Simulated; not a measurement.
# Ag2Si2Tb, a composed functional: a self-consistent calculation at fixed positions

Program: an electronic-structure code (development build), plane waves with its own PAW datasets. The cell is a known structure type with other elements put in, at an estimated volume. It was generated, and needn't be a real material.

## Input

Lengths are in Å, energies in eV and positions fractional. Keys for the starting density, mixing and convergence are left out.

```yaml
crystal:
  lattice:
    - [0.0, 4.206911, 0.0]
    - [4.206911, 0.0, 0.0]
    - [2.103455, 2.103455, -5.210889]
  atoms:
    - { symbol: Ag, position: [0.75, 0.25, 0.5] }
    - { symbol: Ag, position: [0.25, 0.75, 0.5] }
    - { symbol: Si, position: [0.378, 0.378, 0.244] }
    - { symbol: Si, position: [0.622, 0.622, 0.756] }
    - { symbol: Tb, position: [0.0, 0.0, 0.0] }
kpoints:
  mp_grid: { grid: [5, 5, 4], shift: [0.0, 0.0, 0.0] }
magnetization:
  spin_polarized: false
scf:
  occupations: { method: fermi_dirac }
  lower_state_search: "off"
hamiltonian:
  pseudopotentials: { kind: paw }
  xc: { exchange: rpbe, correlation: pbe }
basis:
  ecutwfc: 420
```

## Result

- Free energy: -26426.0446 eV per cell, -5285.2089 eV per atom (its zero depends on the PAW datasets)
- Energy extrapolated to zero smearing: -26425.6155 eV per cell
- Valence electrons: 65
- k-points at the start of the run: 33
- Spin: not polarised

Electrons near each atom are the smooth valence density's integral over a sphere (radii in Å: Ag 1.40, Si 1.40, Tb 1.40). The spheres may overlap, only waves up to 11 Å⁻¹ are summed, and the values aren't ionic charges.

| Atom | Electrons |
|---|---|
| Ag 1 | 18.39 |
| Ag 2 | 18.39 |
| Si 3 | 3.52 |
| Si 4 | 3.52 |
| Tb 5 | 16.81 |

Long-wave Fourier components of the smooth valence density, as its integral over the cell times exp(-iG·r), in electrons:

| h k l | d, Å | Re | Im |
|---|---|---|---|
| 0 0 1 | 5.211 | -16.9 | 0.00 |
| 0 1 0 | 3.901 | 11.0 | 0.00 |
| 0 1 1 | 3.901 | 11.0 | 0.00 |
| 1 0 0 | 3.901 | 11.0 | 0.00 |
| 1 0 1 | 3.901 | 11.0 | 0.00 |
| 1 1 1 | 2.975 | -11.5 | 0.00 |
| 1 -1 0 | 2.975 | -11.5 | 0.00 |
| 0 1 2 | 2.679 | 11.6 | 0.00 |
| 0 1 -1 | 2.679 | 11.6 | 0.00 |
| 1 0 2 | 2.679 | 11.6 | 0.00 |
| 1 0 -1 | 2.679 | 11.6 | 0.00 |
| 0 0 2 | 2.605 | 31.4 | 0.00 |
| 1 -1 -1 | 2.583 | 32.6 | 0.00 |
| 1 1 0 | 2.583 | 32.6 | 0.00 |

This state isn't known to be the ground state.
